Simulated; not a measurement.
# Rh2Br2W2, r2SCAN: a self-consistent calculation at fixed positions

Program: an electronic-structure code (development build), plane waves with its own PAW datasets. The cell is a known structure type with other elements put in, at an estimated volume. It was generated, and needn't be a real material.

## Input

Lengths are in Å, energies in eV and positions fractional. Keys for the starting density, mixing and convergence are left out.

```yaml
crystal:
  lattice:
    - [4.141323, 0.0, 0.0]
    - [0.0, 4.141323, 0.0]
    - [0.0, 0.0, 6.835756]
  atoms:
    - { symbol: Rh, position: [0.25, 0.25, 0.1911] }
    - { symbol: Rh, position: [0.75, 0.75, 0.8089] }
    - { symbol: Br, position: [0.25, 0.25, 0.6497] }
    - { symbol: Br, position: [0.75, 0.75, 0.3503] }
    - { symbol: W, position: [0.75, 0.25, 0.0] }
    - { symbol: W, position: [0.25, 0.75, 0.0] }
kpoints:
  mp_grid: { grid: [4, 4, 3], shift: [0.5, 0.5, 0.5] }
magnetization:
  spin_polarized: false
scf:
  occupations: { method: fermi_dirac }
  lower_state_search: "off"
hamiltonian:
  pseudopotentials: { kind: paw }
  xc: r2scan
basis:
  ecutwfc: 500
```

## Result

- Free energy: -39207.2279 eV per cell, -6534.5380 eV per atom (its zero depends on the PAW datasets)
- Energy extrapolated to zero smearing: -39207.1113 eV per cell
- Valence electrons: 76
- k-points at the start of the run: 6
- Spin: not polarised

Electrons near each atom are the smooth valence density's integral over a sphere (radii in Å: Rh 1.40, Br 1.40, W 1.40). The spheres may overlap, only waves up to 11 Å⁻¹ are summed, and the values aren't ionic charges.

| Atom | Electrons |
|---|---|
| Rh 1 | 16.69 |
| Rh 2 | 16.69 |
| Br 3 | 6.05 |
| Br 4 | 6.05 |
| W 5 | 12.72 |
| W 6 | 12.72 |

Long-wave Fourier components of the smooth valence density, as its integral over the cell times exp(-iG·r), in electrons:

| h k l | d, Å | Re | Im |
|---|---|---|---|
| 0 0 1 | 6.836 | 28.6 | 0.00 |
| 0 1 1 | 3.542 | -16.5 | 0.00 |
| 0 1 -1 | 3.542 | 16.5 | 0.00 |
| 1 0 1 | 3.542 | -16.5 | 0.00 |
| 1 0 -1 | 3.542 | 16.5 | 0.00 |
| 0 0 2 | 3.418 | -2.50 | 0.00 |
| 1 1 0 | 2.928 | -12.2 | 0.00 |
| 1 -1 0 | 2.928 | 12.2 | 0.00 |
| 1 1 1 | 2.692 | 8.25 | 0.00 |
| 1 1 -1 | 2.692 | 8.25 | 0.00 |
| 1 -1 1 | 2.692 | -8.25 | 0.00 |
| 1 -1 -1 | 2.692 | -8.25 | 0.00 |
| 0 1 2 | 2.636 | -17.4 | 0.00 |
| 0 1 -2 | 2.636 | 17.4 | 0.00 |

This state isn't known to be the ground state.
